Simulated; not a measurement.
# Cu2Te2, r2SCAN: a self-consistent calculation at fixed positions

Program: an electronic-structure code (development build), plane waves with its own PAW datasets. The cell is a known structure type with other elements put in, at an estimated volume. It was generated, and needn't be a real material.

## Input

Lengths are in Å, energies in eV and positions fractional. Keys for the starting density, mixing and convergence are left out.

```yaml
crystal:
  lattice:
    - [2.91584191, 2.91584191, 0.0]
    - [-2.91584191, 2.91584191, 0.0]
    - [0.0, 0.0, 5.83168382]
  atoms:
    - { symbol: Cu, position: [0.0, 0.0, 0.0], spin: 1.0 }
    - { symbol: Cu, position: [0.5, 0.5, 0.5], spin: 1.0 }
    - { symbol: Te, position: [0.0, 0.0, 0.5] }
    - { symbol: Te, position: [0.5, 0.5, 0.0] }
kpoints:
  mp_grid: { grid: [5, 5, 3], shift: [0.5, 0.5, 0.0] }
magnetization:
  spin_polarized: true
scf:
  occupations: { method: fermi_dirac, width: 0.019 }
hamiltonian:
  pseudopotentials: { kind: paw }
  xc: r2scan
basis:
  ecutwfc: 500
```

## Result

- Free energy: -27251.3028 eV per cell, -6812.8257 eV per atom (its zero depends on the PAW datasets)
- Energy extrapolated to zero smearing: -27251.3001 eV per cell
- Valence electrons: 70
- k-points at the start of the run: 12
- Spin: collinear, with every site's spin moment under 0.01 μB

Electrons near each atom are the smooth valence density's integral over a sphere (radii in Å: Cu 1.40, Te 1.40). The spheres may overlap, only waves up to 11 Å⁻¹ are summed, and the values aren't ionic charges.

| Atom | Electrons |
|---|---|
| Cu 1 | 18.16 |
| Cu 2 | 18.16 |
| Te 3 | 14.04 |
| Te 4 | 14.04 |

Long-wave Fourier components of the smooth valence density, as the integral over the cell of the density times exp(-iG·r), in electrons:

| h k l | d, Å | Re | Im |
|---|---|---|---|
| 0 1 1 | 3.367 | 9.93 | 0.00 |
| 0 1 -1 | 3.367 | 9.93 | 0.00 |
| 1 0 1 | 3.367 | 9.93 | 0.00 |
| 1 0 -1 | 3.367 | 9.93 | 0.00 |
| 0 0 2 | 2.916 | 46.9 | 0.00 |
| 1 1 0 | 2.916 | 46.9 | 0.00 |
| 1 -1 0 | 2.916 | 46.9 | 0.00 |
| 0 2 0 | 2.062 | 35.8 | 0.00 |
| 1 1 2 | 2.062 | 35.8 | 0.00 |
| 1 1 -2 | 2.062 | 35.8 | 0.00 |
| 1 -1 2 | 2.062 | 35.8 | 0.00 |
| 1 -1 -2 | 2.062 | 35.8 | 0.00 |
| 2 0 0 | 2.062 | 35.8 | 0.00 |
| 1 2 1 | 1.758 | 10.6 | 0.00 |

This state isn't known to be the ground state.
